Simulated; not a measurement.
# Tl2Ni4O4, r2SCANh: a self-consistent calculation at fixed positions

Program: an electronic-structure code (development build), plane waves with its own PAW datasets. The cell is a known structure type with other elements put in, then strained and with its atoms displaced. It was generated, and needn't be a real material.

## Input

Lengths are in Å, energies in eV and positions fractional. Keys for the starting density, mixing and convergence are left out.

```yaml
crystal:
  lattice:
    - [-0.001824, 5.850138, -0.058097]
    - [5.347541, -0.001665, 0.008147]
    - [2.666249, 2.967262, -4.272679]
  atoms:
    - { symbol: Tl, position: [0.371022, 0.094031, 0.787199] }
    - { symbol: Tl, position: [0.645703, 0.895901, 0.213493] }
    - { symbol: Ni, position: [0.506816, 0.49544, 0.993124] }
    - { symbol: Ni, position: [0.98559, 0.47813, 0.015894] }
    - { symbol: O, position: [0.835699, 0.297928, 0.39675] }
    - { symbol: O, position: [0.282079, 0.31837, 0.399486] }
    - { symbol: O, position: [0.187548, 0.698546, 0.595719] }
    - { symbol: O, position: [0.747891, 0.690313, 0.603907] }
    - { symbol: Ni, position: [0.988647, 0.004053, 0.497272] }
    - { symbol: Ni, position: [0.990311, 0.521926, 0.504026] }
kpoints:
  mp_grid: { grid: [2, 3, 3], shift: [0, 0, 0] }
magnetization:
  spin_polarized: false
scf:
  occupations: { method: fermi_dirac }
hamiltonian:
  pseudopotentials: { kind: paw }
  xc: r2scanh
basis:
  ecutwfc: 500
```

## Result

The hybrid ran on the mesh above. Its free energy and density were then corrected to a 4×4×4 mesh, by adding the change that an r2SCAN run showed between the two meshes.

- Free energy: -48560.5738 eV per cell, -4856.0574 eV per atom (its zero depends on the PAW datasets)
- Valence electrons: 122
- k-points at the start of the run: 10
- Spin: not polarised

Electrons near each atom are the smooth valence density's integral over a sphere (radii in Å: Tl 1.40, Ni 1.38, O 0.95). The spheres may overlap, only waves up to 11 Å⁻¹ are summed, and the values aren't ionic charges.

| Atom | Electrons |
|---|---|
| Tl 1 | 11.28 |
| Tl 2 | 11.26 |
| Ni 3 | 18.72 |
| Ni 4 | 18.67 |
| O 5 | 5.91 |
| O 6 | 5.76 |
| O 7 | 5.77 |
| O 8 | 6.00 |
| Ni 9 | 18.30 |
| Ni 10 | 18.72 |

Long-wave Fourier components of the smooth valence density, as its integral over the cell times exp(-iG·r), in electrons:

| h k l | d, Å | Re | Im |
|---|---|---|---|
| 1 0 1 | 4.863 | -23.8 | -2.21 |
| 1 0 0 | 4.773 | 22.5 | 4.58 |
| 0 1 0 | 4.532 | -22.9 | -0.31 |
| 0 1 1 | 4.519 | -22.8 | -3.71 |
| 0 0 1 | 4.247 | -12.3 | -0.88 |
| 1 -1 0 | 3.948 | -1.56 | -1.57 |
| 1 1 1 | 3.946 | 0.21 | -4.94 |
| 2 0 1 | 2.925 | 2.93 | -4.06 |
| 1 -1 1 | 2.915 | 15.2 | 1.16 |
| 1 1 2 | 2.907 | 14.6 | 3.78 |
| 1 1 0 | 2.875 | -13.7 | -0.75 |
| 1 -1 -1 | 2.869 | -15.2 | 0.54 |
| 0 2 1 | 2.674 | 28.6 | 8.36 |
| 1 0 2 | 2.569 | 37.1 | -1.83 |

This state isn't known to be the ground state.
